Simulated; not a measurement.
# B2Ru3Er, PBE +U: a self-consistent calculation at fixed positions

Program: an electronic-structure code (development build), plane waves with its own PAW datasets. The cell matches entry 1510672 of the Crystallography Open Database, at 1.001 times its volume per atom.

## Input

Lengths are in Å, energies in eV and positions fractional. Keys for the starting density, mixing and convergence are left out.

```yaml
crystal:
  lattice:
    - [5.46917584, 0.0, 0.0]
    - [-2.73458792, 4.73644433, 0.0]
    - [0.0, 0.0, 3.01820075]
  atoms:
    - { symbol: B, position: [0.3333, 0.6667, 0.0] }
    - { symbol: B, position: [0.6666, 0.3333, 0.0] }
    - { symbol: Ru, position: [0.5, 0.0, 0.5] }
    - { symbol: Ru, position: [0.5, 0.5, 0.5] }
    - { symbol: Ru, position: [0.0, 0.5, 0.5] }
    - { symbol: Er, position: [0.0, 0.0, 0.0] }
kpoints:
  mp_grid: { grid: [4, 4, 6], shift: [0.0, 0.0, 0.0] }
magnetization:
  spin_polarized: true
scf:
  occupations: { method: fermi_dirac }
hamiltonian:
  pseudopotentials: { kind: paw }
  xc: pbe
  hubbard:
    projectors: all-electron-ortho-atomic
    sites: [{ species: Er, l: f, u_eff: 3.69 }]
basis:
  ecutwfc: 420
```

## Result

- Free energy: -30037.2430 eV per cell, -5006.2072 eV per atom (its zero depends on the PAW datasets)
- Energy extrapolated to zero smearing: -30037.1704 eV per cell
- Valence electrons: 76
- k-points at the start of the run: 52 (the crystal's symmetry wasn't imposed)
- Spin: collinear
- Total spin moment of the cell: about 2.9 μB

Electrons near each atom are the smooth valence density's integral over a sphere (radii in Å: B 1.15, Ru 1.40, Er 1.40). The spheres may overlap, only waves up to 11 Å⁻¹ are summed, and the values aren't ionic charges. The spin moments are the program's own, from other spheres that don't overlap.

| Atom | Electrons | Spin moment, μB |
|---|---|---|
| B 1 | 3.19 | 0.00 |
| B 2 | 3.19 | 0.00 |
| Ru 3 | 15.54 | -0.02 |
| Ru 4 | 15.54 | -0.02 |
| Ru 5 | 15.54 | -0.02 |
| Er 6 | 19.94 | 2.95 |

Eigenvalues of the Hubbard occupation matrices (spin up; spin down):

- Er 6 4f: 1.00 1.00 1.00 1.00 1.00 1.00 1.00; 0.03 0.03 0.05 1.00 1.00 1.00 1.00

Long-wave Fourier components of the smooth valence density, as its integral over the cell times exp(-iG·r), in electrons:

| h k l | d, Å | Re | Im |
|---|---|---|---|
| 1 0 0 | 4.736 | 2.95 | 0.00 |
| 1 -1 0 | 4.736 | 2.95 | 0.00 |
| 0 1 0 | 4.736 | 2.95 | 0.00 |
| 0 0 1 | 3.018 | -11.9 | 0.00 |
| 2 -1 0 | 2.735 | 6.83 | 0.00 |
| 1 1 0 | 2.735 | 6.83 | 0.00 |
| 1 -2 0 | 2.735 | 6.83 | 0.00 |
| 1 0 1 | 2.545 | 19.8 | 0.00 |
| 1 0 -1 | 2.545 | 19.8 | 0.00 |
| 1 -1 1 | 2.545 | 19.8 | 0.00 |
| 1 -1 -1 | 2.545 | 19.8 | 0.00 |
| 0 1 1 | 2.545 | 19.8 | 0.00 |
| 0 1 -1 | 2.545 | 19.8 | 0.00 |
| 2 0 0 | 2.368 | 33.3 | 0.00 |

This state isn't known to be the ground state. An open f shell has many self-consistent states, and a run often ends in a higher one.
